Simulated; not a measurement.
# Pr4Ir4Ge4, r2SCAN: a self-consistent calculation at fixed positions

Program: an electronic-structure code (development build), plane waves with its own PAW datasets. The cell is a known structure type with other elements put in, at an estimated volume. It was generated, and needn't be a real material.

## Input

Lengths are in Å, energies in eV and positions fractional. Keys for the starting density, mixing and convergence are left out.

```yaml
crystal:
  lattice:
    - [6.48545, 0.0, 0.0]
    - [0.0, 6.48545, 0.0]
    - [0.0, 0.0, 6.48545]
  atoms:
    - { symbol: Pr, position: [0.1325, 0.1325, 0.1325] }
    - { symbol: Pr, position: [0.3675, 0.8675, 0.6325] }
    - { symbol: Pr, position: [0.6325, 0.3675, 0.8675] }
    - { symbol: Pr, position: [0.8675, 0.6325, 0.3675] }
    - { symbol: Ir, position: [0.423, 0.423, 0.423] }
    - { symbol: Ir, position: [0.077, 0.577, 0.923] }
    - { symbol: Ir, position: [0.923, 0.077, 0.577] }
    - { symbol: Ir, position: [0.577, 0.923, 0.077] }
    - { symbol: Ge, position: [0.839, 0.839, 0.839] }
    - { symbol: Ge, position: [0.661, 0.161, 0.339] }
    - { symbol: Ge, position: [0.339, 0.661, 0.161] }
    - { symbol: Ge, position: [0.161, 0.339, 0.661] }
kpoints:
  mp_grid: { grid: [3, 3, 3], shift: [0.0, 0.0, 0.0] }
magnetization:
  spin_polarized: false
scf:
  occupations: { method: gaussian, width: 0.0679 }
  lower_state_search: standard
hamiltonian:
  pseudopotentials: { kind: paw }
  xc: r2scan
basis:
  ecutwfc: 500
```

## Result

- Free energy: -92805.1847 eV per cell, -7733.7654 eV per atom (its zero depends on the PAW datasets)
- Energy extrapolated to zero smearing: -92805.1190 eV per cell
- Valence electrons: 176
- k-points at the start of the run: 4
- Spin: not polarised

Electrons near each atom are the smooth valence density's integral over a sphere (radii in Å: Pr 1.40, Ir 1.40, Ge 1.40). The spheres may overlap, only waves up to 11 Å⁻¹ are summed, and the values aren't ionic charges.

| Atom | Electrons |
|---|---|
| Pr 1 | 10.31 |
| Pr 2 | 10.31 |
| Pr 3 | 10.31 |
| Pr 4 | 10.31 |
| Ir 5 | 16.19 |
| Ir 6 | 16.19 |
| Ir 7 | 16.19 |
| Ir 8 | 16.19 |
| Ge 9 | 13.46 |
| Ge 10 | 13.46 |
| Ge 11 | 13.46 |
| Ge 12 | 13.46 |

Long-wave Fourier components of the smooth valence density, as the integral over the cell of the density times exp(-iG·r), in electrons:

| h k l | d, Å | Re | Im |
|---|---|---|---|
| 0 1 1 | 4.586 | 0.00 | 26.0 |
| 0 1 -1 | 4.586 | 0.00 | 26.0 |
| 1 0 1 | 4.586 | 0.00 | 26.0 |
| 1 0 -1 | 4.586 | 0.00 | -26.0 |
| 1 1 0 | 4.586 | 0.00 | 26.0 |
| 1 -1 0 | 4.586 | 0.00 | 26.0 |
| 1 1 1 | 3.744 | -18.2 | -9.93 |
| 1 1 -1 | 3.744 | -18.2 | 9.93 |
| 1 -1 1 | 3.744 | -18.2 | 9.93 |
| 1 -1 -1 | 3.744 | -18.2 | -9.93 |
| 0 0 2 | 3.243 | 4.54 | 0.00 |
| 0 2 0 | 3.243 | 4.54 | 0.00 |
| 2 0 0 | 3.243 | 4.54 | 0.00 |
| 0 1 2 | 2.900 | 0.00 | -24.2 |

This state isn't known to be the ground state. Spin polarisation was switched off, and a magnetic state may lie much lower.
